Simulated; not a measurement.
# Mg12Pr, PBE: a self-consistent calculation at fixed positions

Program: an electronic-structure code (development build), plane waves with its own PAW datasets. The cell is strained, with displaced atoms. It was generated, and needn't be a real material.

## Input

Lengths are in Å, energies in eV and positions fractional. Keys for the starting density, mixing and convergence are left out.

```yaml
crystal:
  lattice:
    - [0.149996, 0.067259, 6.289887]
    - [5.209756, -5.000516, 3.216473]
    - [5.07232, 5.013076, -2.957116]
  atoms:
    - { symbol: Mg, position: [0.496629, 0.002781, 0.50786] }
    - { symbol: Mg, position: [0.513373, 0.48402, 0.00441] }
    - { symbol: Mg, position: [0.966394, 0.001897, 0.4797] }
    - { symbol: Mg, position: [0.022077, 0.503371, 0.005776] }
    - { symbol: Mg, position: [0.52143, 0.782511, 0.775482] }
    - { symbol: Mg, position: [0.278561, 0.204064, 0.770792] }
    - { symbol: Mg, position: [0.512519, 0.210165, 0.218349] }
    - { symbol: Mg, position: [0.713331, 0.776484, 0.21182] }
    - { symbol: Mg, position: [0.001553, 0.367341, 0.357833] }
    - { symbol: Mg, position: [0.393081, 0.629488, 0.391189] }
    - { symbol: Mg, position: [0.021455, 0.631703, 0.636154] }
    - { symbol: Mg, position: [0.631021, 0.371144, 0.63997] }
    - { symbol: Pr, position: [0.011976, 0.977878, 0.015401] }
kpoints:
  mp_grid: { grid: [4, 3, 3], shift: [0.5, 0.0, 0.5] }
magnetization:
  spin_polarized: false
scf:
  occupations: { method: fermi_dirac, width: 0.0437 }
  lower_state_search: "off"
hamiltonian:
  pseudopotentials: { kind: paw }
  xc: pbe
basis:
  ecutwfc: 420
```

## Result

- Free energy: -30018.5810 eV per cell, -2309.1216 eV per atom (its zero depends on the PAW datasets)
- Energy extrapolated to zero smearing: -30018.4668 eV per cell
- Valence electrons: 133
- k-points at the start of the run: 18
- Spin: not polarised

Electrons near each atom are the smooth valence density's integral over a sphere (radii in Å: Mg 1.40, Pr 1.40). The spheres may overlap, only waves up to 11 Å⁻¹ are summed, and the values aren't ionic charges.

| Atom | Electrons |
|---|---|
| Mg 1 | 8.95 |
| Mg 2 | 8.91 |
| Mg 3 | 8.91 |
| Mg 4 | 8.91 |
| Mg 5 | 8.91 |
| Mg 6 | 8.88 |
| Mg 7 | 8.92 |
| Mg 8 | 8.90 |
| Mg 9 | 8.86 |
| Mg 10 | 8.90 |
| Mg 11 | 8.85 |
| Mg 12 | 8.89 |
| Pr 13 | 10.30 |

Long-wave Fourier components of the smooth valence density, as its integral over the cell times exp(-iG·r), in electrons:

| h k l | d, Å | Re | Im |
|---|---|---|---|
| 0 0 1 | 7.200 | -7.19 | -1.07 |
| 0 1 0 | 7.189 | -5.95 | 0.86 |
| 1 1 0 | 5.481 | -5.75 | 2.14 |
| 1 0 0 | 5.386 | -6.93 | 1.95 |
| 1 1 -1 | 5.280 | -5.56 | 2.75 |
| 1 0 -1 | 5.247 | -5.02 | 2.02 |
| 0 1 1 | 5.136 | -8.91 | -0.61 |
| 0 1 -1 | 5.040 | -7.00 | 1.52 |
| 1 1 1 | 3.799 | 4.91 | -0.73 |
| 1 2 0 | 3.758 | 4.54 | 0.27 |
| 1 0 1 | 3.748 | 10.1 | -2.74 |
| 1 2 -1 | 3.673 | 4.63 | 2.21 |
| 1 -1 0 | 3.667 | 6.73 | 0.14 |
| 1 -1 -1 | 3.640 | 5.23 | -3.40 |

This state isn't known to be the ground state.
